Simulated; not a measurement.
# Sb2Sr2Ti2O, PBE with spin-orbit coupling: a self-consistent calculation at fixed positions

Program: an electronic-structure code (development build), plane waves with its own PAW datasets. The cell is a known structure type with other elements put in, then strained and with its atoms displaced. It was generated, and needn't be a real material.

## Input

Lengths are in Å, energies in eV and positions fractional. Keys for the starting density, mixing and convergence are left out.

```yaml
crystal:
  lattice:
    - [0.061379, 4.402964, -0.053478]
    - [4.616753, 0.061379, -0.035942]
    - [2.410722, 2.338789, -9.001494]
  atoms:
    - { symbol: Sb, position: [0.096035, 0.135415, 0.755254] }
    - { symbol: Sb, position: [0.883533, 0.871781, 0.256181] }
    - { symbol: Sr, position: [0.35529, 0.34671, 0.367773] }
    - { symbol: Sr, position: [0.706326, 0.667329, 0.630541] }
    - { symbol: Ti, position: [0.498103, 0.018164, 0.987666] }
    - { symbol: Ti, position: [0.991818, 0.450426, 0.00626] }
    - { symbol: O, position: [0.439953, 0.519787, 0.002868] }
kpoints:
  mp_grid: { grid: [4, 4, 2], shift: [0.0, 0.0, 0.0] }
magnetization:
  noncollinear: true
  spin_orbit: true
scf:
  occupations: { method: fermi_dirac }
hamiltonian:
  pseudopotentials: { kind: paw_fr }
  xc: pbe
basis:
  ecutwfc: 420
```

## Result

- Free energy: -25635.1907 eV per cell, -3662.1701 eV per atom (its zero depends on the PAW datasets)
- Energy extrapolated to zero smearing: -25635.0690 eV per cell
- Valence electrons: 80
- k-points at the start of the run: 20
- Spin: spinor wavefunctions, with every site's spin moment under 0.01 μB

Electrons near each atom are the smooth valence density's integral over a sphere (radii in Å: Sb 1.40, Sr 1.40, Ti 1.40, O 0.95). The spheres may overlap, only waves up to 11 Å⁻¹ are summed, and the values aren't ionic charges.

| Atom | Electrons |
|---|---|
| Sb 1 | 13.21 |
| Sb 2 | 13.20 |
| Sr 3 | 8.06 |
| Sr 4 | 8.05 |
| Ti 5 | 10.60 |
| Ti 6 | 10.74 |
| O 7 | 5.58 |

Long-wave Fourier components of the smooth valence density, as its integral over the cell times exp(-iG·r), in electrons:

| h k l | d, Å | Re | Im |
|---|---|---|---|
| 0 0 1 | 8.954 | 16.0 | 0.25 |
| 0 1 1 | 4.486 | 8.79 | -3.02 |
| 0 0 2 | 4.477 | -0.66 | 2.21 |
| 0 1 0 | 4.453 | 3.79 | -3.33 |
| 1 0 1 | 4.297 | 4.78 | -1.30 |
| 1 0 0 | 4.250 | 7.26 | 0.69 |
| 0 1 2 | 3.678 | -8.62 | 0.17 |
| 0 1 -1 | 3.624 | -8.69 | -4.73 |
| 1 0 2 | 3.583 | -10.5 | -5.05 |
| 1 0 -1 | 3.503 | -6.62 | -3.95 |
| 1 1 1 | 3.229 | 18.0 | -3.31 |
| 1 -1 0 | 3.143 | 17.1 | 3.45 |
| 1 1 2 | 3.065 | -19.0 | 0.29 |
| 1 1 0 | 3.010 | -13.0 | 0.44 |

A later search on this cell and these settings reached a state 2.6 meV per atom lower, so the state above isn't the ground state.
